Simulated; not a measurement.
# CSF2, r2SCAN: a self-consistent calculation at fixed positions

Program: an electronic-structure code (development build), plane waves with its own PAW datasets. The system is an isolated atom, molecule or cluster in a periodic box.

## Input

Lengths are in Å, energies in eV and positions fractional. Keys for the starting density, mixing and convergence are left out.

```yaml
crystal:
  lattice:
    - [9.244118, 0.0, 0.0]
    - [0.0, 9.280322, 0.0]
    - [0.0, 0.0, 8.581207]
  atoms:
    - { symbol: C, position: [0.467595553, 0.517147344, 0.512070626] }
    - { symbol: S, position: [0.398973865, 0.388122424, 0.419742962] }
    - { symbol: F, position: [0.389642503, 0.611877576, 0.580257038] }
    - { symbol: F, position: [0.610357497, 0.539814002, 0.509741944] }
kpoints:
  mp_grid: { grid: [1, 1, 1], shift: [0.0, 0.0, 0.0] }
magnetization:
  spin_polarized: false
scf:
  occupations: { method: fixed }
  lower_state_search: "off"
hamiltonian:
  pseudopotentials: { kind: paw }
  xc: r2scan
basis:
  ecutwfc: 500
```

## Result

- Free energy: -2774.4586 eV per cell, -693.6147 eV per atom (its zero depends on the PAW datasets)
- Valence electrons: 24
- k-points at the start of the run: 1
- Spin: not polarised

Electrons near each atom are the smooth valence density's integral over a sphere (radii in Å: C 1.06, S 1.32, F 0.96). The spheres may overlap, only waves up to 11 Å⁻¹ are summed, and the values aren't ionic charges.

| Atom | Electrons |
|---|---|
| C 1 | 5.45 |
| S 2 | 5.76 |
| F 3 | 6.91 |
| F 4 | 6.85 |

Long-wave Fourier components of the smooth valence density, as its integral over the cell times exp(-iG·r), in electrons:

| h k l | d, Å | Re | Im |
|---|---|---|---|
| 0 1 0 | 9.280 | -19.6 | 2.83 |
| 1 0 0 | 9.244 | -18.4 | -3.99 |
| 0 0 1 | 8.581 | -21.1 | 1.29 |
| 1 1 0 | 6.549 | 15.0 | -0.10 |
| 1 -1 0 | 6.549 | 15.3 | 4.32 |
| 0 1 1 | 6.301 | 13.7 | -3.98 |
| 0 1 -1 | 6.301 | 21.2 | -1.65 |
| 1 0 1 | 6.289 | 16.6 | 1.73 |
| 1 0 -1 | 6.289 | 15.8 | 3.76 |
| 1 1 1 | 5.206 | -10.8 | 3.90 |
| 1 1 -1 | 5.206 | -15.8 | -1.99 |
| 1 -1 1 | 5.206 | -16.8 | -4.52 |
| 1 -1 -1 | 5.206 | -10.5 | -2.33 |
| 0 2 0 | 4.640 | 10.1 | -5.47 |

This state isn't known to be the ground state.
